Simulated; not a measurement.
# Br6Rh2, PBE with spin-orbit coupling: a self-consistent calculation at fixed positions

Program: an electronic-structure code (development build), plane waves with its own PAW datasets. The cell is a known structure type with other elements put in, at an estimated volume. It was generated, and needn't be a real material.

## Input

Lengths are in Å, energies in eV and positions fractional. Keys for the starting density, mixing and convergence are left out.

```yaml
crystal:
  lattice:
    - [3.127861, 5.414617, 0.0]
    - [3.127861, -5.414617, 0.0]
    - [2.084964, 0.0, -5.987189]
  atoms:
    - { symbol: Br, position: [0.226, 0.226, 0.781] }
    - { symbol: Br, position: [0.774, 0.774, 0.219] }
    - { symbol: Br, position: [0.425, 0.075, 0.219] }
    - { symbol: Br, position: [0.925, 0.575, 0.781] }
    - { symbol: Br, position: [0.575, 0.925, 0.781] }
    - { symbol: Br, position: [0.075, 0.425, 0.219] }
    - { symbol: Rh, position: [0.167, 0.833, 0.0], spin: 1, spin_axis: [0.32887, 0.0, -0.94438] }
    - { symbol: Rh, position: [0.833, 0.167, 0.0], spin: 1, spin_axis: [0.32887, 0.0, -0.94438] }
kpoints:
  mp_grid: { grid: [4, 4, 3], shift: [0.5, 0.5, 0.0] }
magnetization:
  noncollinear: true
  spin_orbit: true
scf:
  occupations: { method: fermi_dirac, width: 0.1098 }
hamiltonian:
  pseudopotentials: { kind: paw_fr }
  xc: pbe
basis:
  ecutwfc: 420
```

## Result

- Free energy: -29513.6595 eV per cell, -3689.2074 eV per atom (its zero depends on the PAW datasets)
- Energy extrapolated to zero smearing: -29513.6580 eV per cell
- Valence electrons: 76
- k-points at the start of the run: 16
- Spin: spinor wavefunctions, with every site's spin moment under 0.01 μB

Electrons near each atom are the smooth valence density's integral over a sphere (radii in Å: Br 1.40, Rh 1.40). The spheres may overlap, only waves up to 11 Å⁻¹ are summed, and the values aren't ionic charges.

| Atom | Electrons |
|---|---|
| Br 1 | 6.18 |
| Br 2 | 6.18 |
| Br 3 | 6.19 |
| Br 4 | 6.19 |
| Br 5 | 6.19 |
| Br 6 | 6.19 |
| Rh 7 | 16.55 |
| Rh 8 | 16.55 |

Long-wave Fourier components of the smooth valence density, as its integral over the cell times exp(-iG·r), in electrons:

| h k l | d, Å | Re | Im |
|---|---|---|---|
| 0 0 1 | 5.987 | 36.3 | 0.00 |
| 1 -1 0 | 5.415 | -16.4 | 0.00 |
| 0 1 0 | 5.186 | 15.7 | 0.00 |
| 1 0 0 | 5.186 | 15.7 | 0.00 |
| 0 1 1 | 4.638 | 14.6 | 0.00 |
| 1 0 1 | 4.638 | 14.6 | 0.00 |
| 1 -1 1 | 4.016 | -13.1 | 0.00 |
| 1 -1 -1 | 4.016 | -13.1 | 0.00 |
| 0 1 -1 | 3.457 | 11.3 | 0.00 |
| 1 0 -1 | 3.457 | 11.3 | 0.00 |
| 1 1 1 | 3.082 | 20.2 | 0.00 |
| 1 -2 0 | 3.080 | -20.9 | 0.00 |
| 2 -1 0 | 3.080 | -20.9 | 0.00 |
| 0 1 2 | 2.994 | 9.91 | 0.00 |

This state isn't known to be the ground state.
